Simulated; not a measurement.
# EuAg4In8, a composed functional: a self-consistent calculation at fixed positions

Program: an electronic-structure code (development build), plane waves with its own PAW datasets. The cell matches entry 1561974 of the Crystallography Open Database, at 1.011 times its volume per atom.

## Input

Lengths are in Å, energies in eV and positions fractional. Keys for the starting density, mixing and convergence are left out.

```yaml
crystal:
  lattice:
    - [-4.91451734, 4.91451734, 2.88497127]
    - [4.91451734, -4.91451734, 2.88497127]
    - [4.91451734, 4.91451734, -2.88497127]
  atoms:
    - { symbol: Eu, position: [0.0, 0.0, 0.0] }
    - { symbol: Ag, position: [0.5, 0.5, 0.5] }
    - { symbol: Ag, position: [0.5, 0.0, 0.0] }
    - { symbol: Ag, position: [0.0, 0.0, 0.5] }
    - { symbol: Ag, position: [0.0, 0.5, 0.0] }
    - { symbol: In, position: [0.0, 0.34717, 0.34717] }
    - { symbol: In, position: [0.34717, 0.0, 0.34717] }
    - { symbol: In, position: [0.0, 0.65283, 0.65283] }
    - { symbol: In, position: [0.65283, 0.0, 0.65283] }
    - { symbol: In, position: [0.5, 0.28803, 0.78803] }
    - { symbol: In, position: [0.28803, 0.5, 0.78803] }
    - { symbol: In, position: [0.5, 0.71197, 0.21197] }
    - { symbol: In, position: [0.71197, 0.5, 0.21197] }
kpoints:
  mp_grid: { grid: [4, 4, 3], shift: [0.0, 0.0, 0.0] }
magnetization:
  spin_polarized: false
scf:
  occupations: { method: fermi_dirac }
  lower_state_search: "off"
hamiltonian:
  pseudopotentials: { kind: paw }
  xc:
    exchange: { pbe: { weight: 1.0, kappa: 0.691, mu: 0.1468 } }
    correlation: pbe
basis:
  ecutwfc: 420
```

## Result

- Free energy: -83082.5677 eV per cell, -6390.9667 eV per atom (its zero depends on the PAW datasets)
- Energy extrapolated to zero smearing: -83082.0847 eV per cell
- Valence electrons: 197
- k-points at the start of the run: 17
- Spin: not polarised

Electrons near each atom are the smooth valence density's integral over a sphere (radii in Å: Eu 1.40, Ag 1.40, In 1.40). The spheres may overlap, only waves up to 11 Å⁻¹ are summed, and the values aren't ionic charges.

| Atom | Electrons |
|---|---|
| Eu 1 | 14.71 |
| Ag 2 | 18.14 |
| Ag 3 | 18.14 |
| Ag 4 | 18.14 |
| Ag 5 | 18.14 |
| In 6 | 11.46 |
| In 7 | 11.46 |
| In 8 | 11.46 |
| In 9 | 11.46 |
| In 10 | 11.54 |
| In 11 | 11.54 |
| In 12 | 11.54 |
| In 13 | 11.54 |

Long-wave Fourier components of the smooth valence density, as its integral over the cell times exp(-iG·r), in electrons:

| h k l | d, Å | Re | Im |
|---|---|---|---|
| 0 0 1 | 6.950 | -0.61 | 0.00 |
| 1 -1 0 | 6.950 | -0.61 | 0.00 |
| 0 1 0 | 4.976 | -3.48 | 0.00 |
| 0 1 -1 | 4.976 | -3.48 | 0.00 |
| 1 0 0 | 4.976 | -3.48 | 0.00 |
| 1 0 -1 | 4.976 | -3.48 | 0.00 |
| 1 -1 1 | 4.915 | -35.3 | 0.00 |
| 1 -1 -1 | 4.915 | -35.3 | 0.00 |
| 0 1 1 | 3.497 | 6.29 | 0.00 |
| 0 1 -2 | 3.497 | 6.30 | 0.00 |
| 1 0 1 | 3.497 | 6.29 | 0.00 |
| 1 0 -2 | 3.497 | 6.30 | 0.00 |
| 1 -2 0 | 3.497 | 6.30 | 0.00 |
| 1 -2 1 | 3.497 | 6.29 | 0.00 |

This state isn't known to be the ground state.
